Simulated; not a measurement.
# K2In2Te4, r2SCAN: a self-consistent calculation at fixed positions

Program: an electronic-structure code (development build), plane waves with its own PAW datasets. The cell is strained, with displaced atoms. It was generated, and needn't be a real material.

## Input

Lengths are in Å, energies in eV and positions fractional. Keys for the starting density, mixing and convergence are left out.

```yaml
crystal:
  lattice:
    - [-4.245236, 4.178458, 3.660316]
    - [4.308319, -4.237564, 3.803995]
    - [4.18566, 4.177988, -3.729817]
  atoms:
    - { symbol: K, position: [0.246233, 0.260448, 0.01036] }
    - { symbol: K, position: [0.753333, 0.742355, 0.996812] }
    - { symbol: In, position: [0.754894, 0.248591, 0.505826] }
    - { symbol: In, position: [0.24508, 0.748366, 0.489972] }
    - { symbol: Te, position: [0.185146, 0.315234, 0.492332] }
    - { symbol: Te, position: [0.321902, 0.823258, 0.149941] }
    - { symbol: Te, position: [0.81644, 0.67448, 0.49348] }
    - { symbol: Te, position: [0.668103, 0.164923, 0.840846] }
kpoints:
  mp_grid: { grid: [3, 3, 3], shift: [0.5, 0.0, 0.5] }
magnetization:
  spin_polarized: false
scf:
  occupations: { method: fermi_dirac }
  lower_state_search: "off"
hamiltonian:
  pseudopotentials: { kind: paw }
  xc: r2scan
basis:
  ecutwfc: 500
```

## Result

- Free energy: -42294.7792 eV per cell, -5286.8474 eV per atom (its zero depends on the PAW datasets)
- Energy extrapolated to zero smearing: -42294.7790 eV per cell
- Valence electrons: 108
- k-points at the start of the run: 14
- Spin: not polarised

Electrons near each atom are the smooth valence density's integral over a sphere (radii in Å: K 1.40, In 1.40, Te 1.40). The spheres may overlap, only waves up to 11 Å⁻¹ are summed, and the values aren't ionic charges.

| Atom | Electrons |
|---|---|
| K 1 | 7.84 |
| K 2 | 7.83 |
| In 3 | 11.40 |
| In 4 | 11.44 |
| Te 5 | 14.14 |
| Te 6 | 14.20 |
| Te 7 | 14.15 |
| Te 8 | 14.20 |

Long-wave Fourier components of the smooth valence density, as the integral over the cell of the density times exp(-iG·r), in electrons:

| h k l | d, Å | Re | Im |
|---|---|---|---|
| 1 -1 0 | 5.998 | -16.6 | -0.15 |
| 0 0 1 | 5.915 | -19.0 | -1.40 |
| 0 1 0 | 5.654 | 0.47 | 0.11 |
| 0 1 -1 | 5.611 | -1.92 | -0.24 |
| 1 0 -1 | 5.559 | 3.27 | 0.59 |
| 1 0 0 | 5.522 | -0.71 | -0.46 |
| 1 -1 -1 | 4.246 | 2.78 | 1.73 |
| 1 -1 1 | 4.178 | 2.32 | -0.51 |
| 1 1 -1 | 3.731 | 15.3 | 0.39 |
| 1 -2 0 | 3.423 | -32.4 | 1.83 |
| 1 -2 1 | 3.395 | 29.6 | -0.64 |
| 0 1 1 | 3.372 | 29.1 | 2.09 |
| 2 -1 -1 | 3.361 | -27.9 | 1.80 |
| 1 0 -2 | 3.350 | 28.7 | -1.23 |

This state isn't known to be the ground state.
